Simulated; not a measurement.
# IrO6Ba2Sr, PBE: a self-consistent calculation at fixed positions

Program: an electronic-structure code (development build), plane waves with its own PAW datasets. The cell is strained, with displaced atoms. It was generated, and needn't be a real material.

## Input

Lengths are in Å, energies in eV and positions fractional. Keys for the starting density, mixing and convergence are left out.

```yaml
crystal:
  lattice:
    - [5.731633, 0.009628, 0.123517]
    - [2.832509, 5.227822, 0.082267]
    - [2.928354, 1.749011, 4.879855]
  atoms:
    - { symbol: Ir, position: [0.527384, 0.483564, 0.495193] }
    - { symbol: O, position: [0.714335, 0.717238, 0.309211] }
    - { symbol: O, position: [0.278239, 0.749008, 0.707453] }
    - { symbol: O, position: [0.725254, 0.264149, 0.740186] }
    - { symbol: O, position: [0.233914, 0.313798, 0.731836] }
    - { symbol: O, position: [0.295112, 0.717643, 0.293174] }
    - { symbol: O, position: [0.708494, 0.271172, 0.288414] }
    - { symbol: Ba, position: [0.302313, 0.233911, 0.201676] }
    - { symbol: Ba, position: [0.778311, 0.74447, 0.763018] }
    - { symbol: Sr, position: [0.021932, 0.026168, 0.982949] }
kpoints:
  mp_grid: { grid: [4, 4, 4], shift: [0.0, 0.0, 0.5] }
magnetization:
  spin_polarized: false
scf:
  occupations: { method: fermi_dirac }
  lower_state_search: "off"
hamiltonian:
  pseudopotentials: { kind: paw }
  xc: pbe
basis:
  ecutwfc: 420
```

## Result

- Free energy: -30786.1925 eV per cell, -3078.6193 eV per atom (its zero depends on the PAW datasets)
- Energy extrapolated to zero smearing: -30786.0604 eV per cell
- Valence electrons: 83
- k-points at the start of the run: 32
- Spin: not polarised

Electrons near each atom are the smooth valence density's integral over a sphere (radii in Å: Ir 1.40, O 0.95, Ba 1.40, Sr 1.40). The spheres may overlap, only waves up to 11 Å⁻¹ are summed, and the values aren't ionic charges.

| Atom | Electrons |
|---|---|
| Ir 1 | 17.91 |
| O 2 | 5.84 |
| O 3 | 5.67 |
| O 4 | 5.78 |
| O 5 | 5.81 |
| O 6 | 5.78 |
| O 7 | 5.81 |
| Ba 8 | 7.41 |
| Ba 9 | 7.40 |
| Sr 10 | 8.54 |

Long-wave Fourier components of the smooth valence density, as its integral over the cell times exp(-iG·r), in electrons:

| h k l | d, Å | Re | Im |
|---|---|---|---|
| 0 1 0 | 4.904 | -11.4 | -2.17 |
| 0 0 1 | 4.809 | -10.9 | 1.25 |
| 1 1 1 | 4.787 | -13.1 | -0.30 |
| 1 0 0 | 4.708 | -12.2 | 1.30 |
| 0 1 1 | 4.240 | 18.9 | -3.05 |
| 1 0 1 | 4.187 | 19.1 | 2.19 |
| 1 1 0 | 4.051 | 18.8 | -1.66 |
| 1 -1 0 | 2.982 | 11.8 | -2.24 |
| 1 1 2 | 2.977 | 12.7 | -0.24 |
| 1 2 1 | 2.969 | 12.5 | 0.46 |
| 0 1 -1 | 2.961 | 13.2 | -3.09 |
| 1 0 -1 | 2.891 | 12.1 | -7.45 |
| 2 1 1 | 2.865 | 11.6 | -4.59 |
| 0 2 1 | 2.572 | -6.20 | -2.62 |

This state isn't known to be the ground state.
